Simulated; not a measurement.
# InSiTe3, a composed functional: a self-consistent calculation at fixed positions

Program: an electronic-structure code (development build), plane waves with its own PAW datasets. The cell is a known structure type with other elements put in, at an estimated volume, with no exact symmetry. It was generated, and needn't be a real material.

## Input

Lengths are in Å, energies in eV and positions fractional. Keys for the starting density, mixing and convergence are left out.

```yaml
crystal:
  lattice:
    - [3.58239803, 6.20343156, 0.00201219]
    - [-3.52036101, 6.16761373, 0.02597336]
    - [-0.02416148, 0.01629279, 7.21026109]
  atoms:
    - { symbol: In, position: [0.292711, 0.342682, 0.536046] }
    - { symbol: Si, position: [0.979082, 0.994856, 0.358449] }
    - { symbol: Te, position: [0.018048, 0.636421, 0.229504] }
    - { symbol: Te, position: [0.381746, 0.941518, 0.235502] }
    - { symbol: Te, position: [0.647376, 0.355803, 0.212259] }
kpoints:
  mp_grid: { grid: [3, 3, 3], shift: [0.5, 0.0, 0.0] }
magnetization:
  spin_polarized: false
scf:
  occupations: { method: fermi_dirac, width: 0.0514 }
  lower_state_search: "off"
hamiltonian:
  pseudopotentials: { kind: paw }
  xc: { exchange: { slater: 0.74, b88: 0.26 }, correlation: pbesol }
basis:
  ecutwfc: 420
```

## Result

- Free energy: -26586.0340 eV per cell, -5317.2068 eV per atom (its zero depends on the PAW datasets)
- Energy extrapolated to zero smearing: -26586.0003 eV per cell
- Valence electrons: 65
- k-points at the start of the run: 14
- Spin: not polarised

Electrons near each atom are the smooth valence density's integral over a sphere (radii in Å: In 1.40, Si 1.40, Te 1.40). The spheres may overlap, only waves up to 11 Å⁻¹ are summed, and the values aren't ionic charges.

| Atom | Electrons |
|---|---|
| In 1 | 11.27 |
| Si 2 | 2.88 |
| Te 3 | 13.99 |
| Te 4 | 13.88 |
| Te 5 | 13.92 |

Long-wave Fourier components of the smooth valence density, as the integral over the cell of the density times exp(-iG·r), in electrons:

| h k l | d, Å | Re | Im |
|---|---|---|---|
| 0 0 1 | 7.210 | -6.65 | -42.3 |
| 1 0 0 | 6.186 | -4.92 | -10.2 |
| 1 1 0 | 6.185 | -4.63 | 7.50 |
| 0 1 0 | 6.133 | -7.87 | -4.62 |
| 1 1 1 | 4.705 | 4.08 | -10.2 |
| 1 0 -1 | 4.703 | -1.97 | 8.83 |
| 0 1 1 | 4.690 | 8.45 | 8.40 |
| 1 0 1 | 4.687 | 2.56 | 12.4 |
| 1 1 -1 | 4.684 | 9.16 | -4.46 |
| 0 1 -1 | 4.653 | -3.96 | 6.31 |
| 0 0 2 | 3.605 | -23.1 | -11.7 |
| 2 1 0 | 3.582 | -5.06 | 32.7 |
| 1 -1 0 | 3.551 | -10.9 | -18.7 |
| 1 2 0 | 3.550 | -0.49 | -27.8 |

This state isn't known to be the ground state.
